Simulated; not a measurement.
# Br8Ba4, PBE: a self-consistent calculation at fixed positions

Program: an electronic-structure code (development build), plane waves with its own PAW datasets. The cell is a slab in vacuum. It was generated, and needn't be a real material.

## Input

Lengths are in Å, energies in eV and positions fractional. Keys for the starting density, mixing and convergence are left out.

```yaml
crystal:
  lattice:
    - [11.189095, 0.0, 0.0]
    - [0.080369, -8.22405, 0.0]
    - [0.0, 0.0, 22.04366936]
  atoms:
    - { symbol: Br, position: [0.722392, 0.033514, 0.51592989] }
    - { symbol: Br, position: [0.226903, 0.477085, 0.52195402] }
    - { symbol: Br, position: [0.576986, 0.532584, 0.48181234] }
    - { symbol: Br, position: [0.075919, 0.97146, 0.48260894] }
    - { symbol: Ba, position: [0.956117, 0.245073, 0.56862319] }
    - { symbol: Ba, position: [0.445202, 0.256039, 0.57320439] }
    - { symbol: Ba, position: [0.362676, 0.742005, 0.42679561] }
    - { symbol: Ba, position: [0.851632, 0.745818, 0.42926567] }
    - { symbol: Br, position: [0.402763, 0.147637, 0.4296647] }
    - { symbol: Br, position: [0.89256, 0.362649, 0.43450341] }
    - { symbol: Br, position: [0.914514, 0.636346, 0.57108668] }
    - { symbol: Br, position: [0.420363, 0.858642, 0.56166749] }
kpoints:
  mp_grid: { grid: [2, 3, 1], shift: [0.0, 0.0, 0.0] }
magnetization:
  spin_polarized: false
scf:
  occupations: { method: fermi_dirac }
hamiltonian:
  pseudopotentials: { kind: paw }
  xc: pbe
basis:
  ecutwfc: 420
efield:
  axis: 3
  dipole_correction: true
```

## Result

- Free energy: -46084.5029 eV per cell, -3840.3752 eV per atom (its zero depends on the PAW datasets)
- Energy extrapolated to zero smearing: -46084.5028 eV per cell
- Valence electrons: 96
- k-points at the start of the run: 4
- Spin: not polarised

Electrons near each atom are the smooth valence density's integral over a sphere (radii in Å: Br 1.40, Ba 1.40). The spheres may overlap, only waves up to 11 Å⁻¹ are summed, and the values aren't ionic charges.

| Atom | Electrons |
|---|---|
| Br 1 | 6.05 |
| Br 2 | 6.05 |
| Br 3 | 6.06 |
| Br 4 | 6.06 |
| Ba 5 | 7.29 |
| Ba 6 | 7.28 |
| Ba 7 | 7.29 |
| Ba 8 | 7.28 |
| Br 9 | 6.04 |
| Br 10 | 6.07 |
| Br 11 | 6.05 |
| Br 12 | 6.06 |

Long-wave Fourier components of the smooth valence density, as its integral over the cell times exp(-iG·r), in electrons:

| h k l | d, Å | Re | Im |
|---|---|---|---|
| 0 0 1 | 22.044 | -88.0 | -0.14 |
| 1 0 0 | 11.189 | -0.82 | 0.40 |
| 0 0 2 | 11.022 | 66.6 | 0.14 |
| 1 0 1 | 9.977 | 1.06 | 0.32 |
| 1 0 -1 | 9.977 | 0.31 | -1.17 |
| 0 1 0 | 8.224 | -1.17 | -0.02 |
| 1 0 2 | 7.852 | -1.16 | -0.65 |
| 1 0 -2 | 7.852 | 0.45 | 1.66 |
| 0 1 1 | 7.705 | 6.35 | -0.27 |
| 0 1 -1 | 7.705 | -4.45 | 0.28 |
| 0 0 3 | 7.348 | -38.5 | 0.03 |
| 1 1 0 | 6.658 | -4.28 | -2.40 |
| 1 -1 0 | 6.596 | -3.27 | -1.58 |
| 0 1 2 | 6.591 | -9.69 | 0.42 |

This state isn't known to be the ground state.
